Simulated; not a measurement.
# OCH2Cl2, r2SCAN: a self-consistent calculation at fixed positions

Program: an electronic-structure code (development build), plane waves with its own PAW datasets. The system is an isolated atom, molecule or cluster in a periodic box.

## Input

Lengths are in Å, energies in eV and positions fractional. Keys for the starting density, mixing and convergence are left out.

```yaml
crystal:
  lattice:
    - [10.063501, 0.0, 0.0]
    - [0.0, 9.509951, 0.0]
    - [0.0, 0.0, 9.431721]
  atoms:
    - { symbol: O, position: [0.606371823, 0.437225364, 0.473147802] }
    - { symbol: C, position: [0.471483315, 0.457831371, 0.517127798] }
    - { symbol: H, position: [0.642770562, 0.382330573, 0.541888925] }
    - { symbol: H, position: [0.43722449, 0.378022863, 0.59079718] }
    - { symbol: Cl, position: [0.357229438, 0.469744739, 0.381158309] }
    - { symbol: Cl, position: [0.480147699, 0.621977137, 0.618841691] }
kpoints:
  mp_grid: { grid: [1, 1, 1], shift: [0.0, 0.0, 0.0] }
magnetization:
  spin_polarized: false
scf:
  occupations: { method: fermi_dirac }
  lower_state_search: "off"
hamiltonian:
  pseudopotentials: { kind: paw }
  xc: r2scan
basis:
  ecutwfc: 500
```

## Result

- Free energy: -3019.2213 eV per cell, -503.2035 eV per atom (its zero depends on the PAW datasets)
- Energy extrapolated to zero smearing: -3019.2213 eV per cell
- Valence electrons: 26
- k-points at the start of the run: 1
- Spin: not polarised

Electrons near each atom are the smooth valence density's integral over a sphere (radii in Å: O 0.95, C 1.06, H 0.66, Cl 1.28). The spheres may overlap, only waves up to 11 Å⁻¹ are summed, and the values aren't ionic charges.

| Atom | Electrons |
|---|---|
| O 1 | 6.02 |
| C 2 | 4.49 |
| H 3 | 1.22 |
| H 4 | 0.90 |
| Cl 5 | 6.40 |
| Cl 6 | 6.31 |

Long-wave Fourier components of the smooth valence density, as its integral over the cell times exp(-iG·r), in electrons:

| h k l | d, Å | Re | Im |
|---|---|---|---|
| 1 0 0 | 10.063 | -20.4 | -2.64 |
| 0 1 0 | 9.510 | -21.5 | -0.97 |
| 0 0 1 | 9.432 | -20.7 | 0.03 |
| 1 1 0 | 6.912 | 17.6 | 2.25 |
| 1 -1 0 | 6.912 | 15.6 | 2.36 |
| 1 0 1 | 6.882 | 14.3 | -0.76 |
| 1 0 -1 | 6.882 | 18.2 | 2.53 |
| 0 1 1 | 6.697 | 13.6 | 2.83 |
| 0 1 -1 | 6.697 | 20.8 | 0.61 |
| 1 1 1 | 5.575 | -9.49 | -0.49 |
| 1 1 -1 | 5.575 | -19.4 | -2.65 |
| 1 -1 1 | 5.575 | -13.4 | -0.16 |
| 1 -1 -1 | 5.575 | -11.3 | 0.19 |
| 2 0 0 | 5.032 | 8.66 | 2.29 |

This state isn't known to be the ground state.
